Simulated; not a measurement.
# LuBi2O4Br, PBE: a self-consistent calculation at fixed positions

Program: an electronic-structure code (development build), plane waves with its own PAW datasets. The cell is disordered. It was generated, and needn't be a real material.

## Input

Lengths are in Å, energies in eV and positions fractional. Keys for the starting density, mixing and convergence are left out.

```yaml
crystal:
  lattice:
    - [5.175194, 0.255412, 0.094962]
    - [-0.064322, 5.155679, 0.216238]
    - [0.892519, 1.540377, 5.67816]
  atoms:
    - { symbol: Lu, position: [0.760565, 0.562433, 0.289457] }
    - { symbol: Bi, position: [0.242563, 0.136731, 0.444578] }
    - { symbol: Bi, position: [0.665026, 0.852054, 0.729654] }
    - { symbol: O, position: [0.768508, 0.123814, 0.108449] }
    - { symbol: O, position: [0.322059, 0.559266, 0.076712] }
    - { symbol: O, position: [0.544906, 0.337976, 0.891324] }
    - { symbol: O, position: [0.934557, 0.431387, 0.846654] }
    - { symbol: Br, position: [0.205476, 0.014123, 0.007455] }
kpoints:
  mp_grid: { grid: [4, 4, 3], shift: [0.0, 0.0, 0.5] }
magnetization:
  spin_polarized: false
scf:
  occupations: { method: fermi_dirac }
  lower_state_search: "off"
hamiltonian:
  pseudopotentials: { kind: paw }
  xc: pbe
basis:
  ecutwfc: 420
```

## Result

- Free energy: -44565.8813 eV per cell, -5570.7352 eV per atom (its zero depends on the PAW datasets)
- Energy extrapolated to zero smearing: -44565.7835 eV per cell
- Valence electrons: 86
- k-points at the start of the run: 26
- Spin: not polarised

Electrons near each atom are the smooth valence density's integral over a sphere (radii in Å: Lu 1.40, Bi 1.40, O 0.95, Br 1.40). The spheres may overlap, only waves up to 11 Å⁻¹ are summed, and the values aren't ionic charges.

| Atom | Electrons |
|---|---|
| Lu 1 | 22.54 |
| Bi 2 | 12.74 |
| Bi 3 | 12.70 |
| O 4 | 5.36 |
| O 5 | 5.40 |
| O 6 | 5.32 |
| O 7 | 5.33 |
| Br 8 | 6.04 |

Long-wave Fourier components of the smooth valence density, as its integral over the cell times exp(-iG·r), in electrons:

| h k l | d, Å | Re | Im |
|---|---|---|---|
| 0 0 1 | 5.593 | 3.71 | -11.5 |
| 1 0 0 | 5.097 | -4.49 | 18.8 |
| 0 1 0 | 4.928 | -9.11 | -0.56 |
| 0 1 1 | 4.396 | -5.23 | 14.6 |
| 1 0 1 | 4.151 | 3.68 | -3.55 |
| 1 -1 0 | 3.573 | 11.9 | -14.0 |
| 1 1 1 | 3.554 | 1.94 | 8.78 |
| 1 1 0 | 3.513 | -15.6 | -19.4 |
| 1 0 -1 | 3.474 | -7.07 | 6.08 |
| 0 1 -1 | 3.252 | -4.63 | -15.6 |
| 1 -1 -1 | 3.142 | 8.17 | 14.5 |
| 1 -1 1 | 2.895 | -27.0 | 2.56 |
| 0 1 2 | 2.814 | 20.2 | -26.2 |
| 0 0 2 | 2.796 | -10.9 | 10.8 |

This state isn't known to be the ground state.
